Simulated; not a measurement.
# W3O3Cl12, PBE: a self-consistent calculation at fixed positions

Program: an electronic-structure code (development build), plane waves with its own PAW datasets. The cell is a slab in vacuum. It was generated, and needn't be a real material.

## Input

Lengths are in Å, energies in eV and positions fractional. Keys for the starting density, mixing and convergence are left out.

```yaml
crystal:
  lattice:
    - [8.631658, 0.0, 0.0]
    - [0.004482, 4.065229, 0.0]
    - [0.0, 0.0, 24.176389]
  atoms:
    - { symbol: W, position: [0.856351, 0.17394, 0.050306] }
    - { symbol: W, position: [0.3611, 0.652636, 0.232608] }
    - { symbol: W, position: [0.849798, 0.158919, 0.407794] }
    - { symbol: O, position: [0.863874, 0.708622, 0.056413] }
    - { symbol: O, position: [0.352389, 0.175, 0.236231] }
    - { symbol: O, position: [0.842, 0.70845, 0.410317] }
    - { symbol: Cl, position: [0.118949, 0.222902, 0.08307] }
    - { symbol: Cl, position: [0.62323, 0.728061, 0.254842] }
    - { symbol: Cl, position: [0.092972, 0.252047, 0.42952] }
    - { symbol: Cl, position: [0.413761, 0.747067, 0.143153] }
    - { symbol: Cl, position: [0.916694, 0.238898, 0.316325] }
    - { symbol: Cl, position: [0.424624, 0.784003, 0.489903] }
    - { symbol: Cl, position: [0.578761, 0.21937, 0.030351] }
    - { symbol: Cl, position: [0.099084, 0.746102, 0.209187] }
    - { symbol: Cl, position: [0.603228, 0.245499, 0.384483] }
    - { symbol: Cl, position: [0.791865, 0.265277, 0.149459] }
    - { symbol: Cl, position: [0.271093, 0.730653, 0.327666] }
    - { symbol: Cl, position: [0.790198, 0.250635, 0.502785] }
kpoints:
  mp_grid: { grid: [2, 5, 1], shift: [0.5, 0.5, 0.0] }
magnetization:
  spin_polarized: false
scf:
  occupations: { method: fermi_dirac }
  lower_state_search: "off"
hamiltonian:
  pseudopotentials: { kind: paw }
  xc: pbe
basis:
  ecutwfc: 420
```

## Result

- Free energy: -45818.8899 eV per cell, -2545.4939 eV per atom (its zero depends on the PAW datasets)
- Energy extrapolated to zero smearing: -45818.6941 eV per cell
- Valence electrons: 144
- k-points at the start of the run: 5
- Spin: not polarised

Electrons near each atom are the smooth valence density's integral over a sphere (radii in Å: W 1.40, O 0.95, Cl 1.28). The spheres may overlap, only waves up to 11 Å⁻¹ are summed, and the values aren't ionic charges.

| Atom | Electrons |
|---|---|
| W 1 | 12.21 |
| W 2 | 12.41 |
| W 3 | 12.81 |
| O 4 | 5.61 |
| O 5 | 5.61 |
| O 6 | 5.67 |
| Cl 7 | 6.13 |
| Cl 8 | 6.17 |
| Cl 9 | 6.28 |
| Cl 10 | 6.25 |
| Cl 11 | 6.23 |
| Cl 12 | 5.89 |
| Cl 13 | 6.12 |
| Cl 14 | 6.18 |
| Cl 15 | 6.25 |
| Cl 16 | 6.07 |
| Cl 17 | 6.13 |
| Cl 18 | 6.16 |

Long-wave Fourier components of the smooth valence density, as the integral over the cell of the density times exp(-iG·r), in electrons:

| h k l | d, Å | Re | Im |
|---|---|---|---|
| 0 0 1 | 24.176 | -4.57 | -86.5 |
| 0 0 2 | 12.088 | 7.89 | 0.66 |
| 1 0 0 | 8.632 | 7.15 | 17.7 |
| 1 0 1 | 8.129 | -1.96 | -1.88 |
| 1 0 -1 | 8.129 | 1.35 | -2.51 |
| 0 0 3 | 8.059 | -1.17 | -29.0 |
| 1 0 2 | 7.025 | 9.97 | 36.6 |
| 1 0 -2 | 7.025 | 24.6 | 26.1 |
| 0 0 4 | 6.044 | 10.6 | 0.83 |
| 1 0 3 | 5.891 | 41.6 | -15.2 |
| 1 0 -3 | 5.891 | -22.8 | 39.8 |
| 1 0 4 | 4.951 | -9.15 | -16.9 |
| 1 0 -4 | 4.951 | -24.7 | -4.87 |
| 0 0 5 | 4.835 | 12.3 | -33.0 |

This state isn't known to be the ground state.
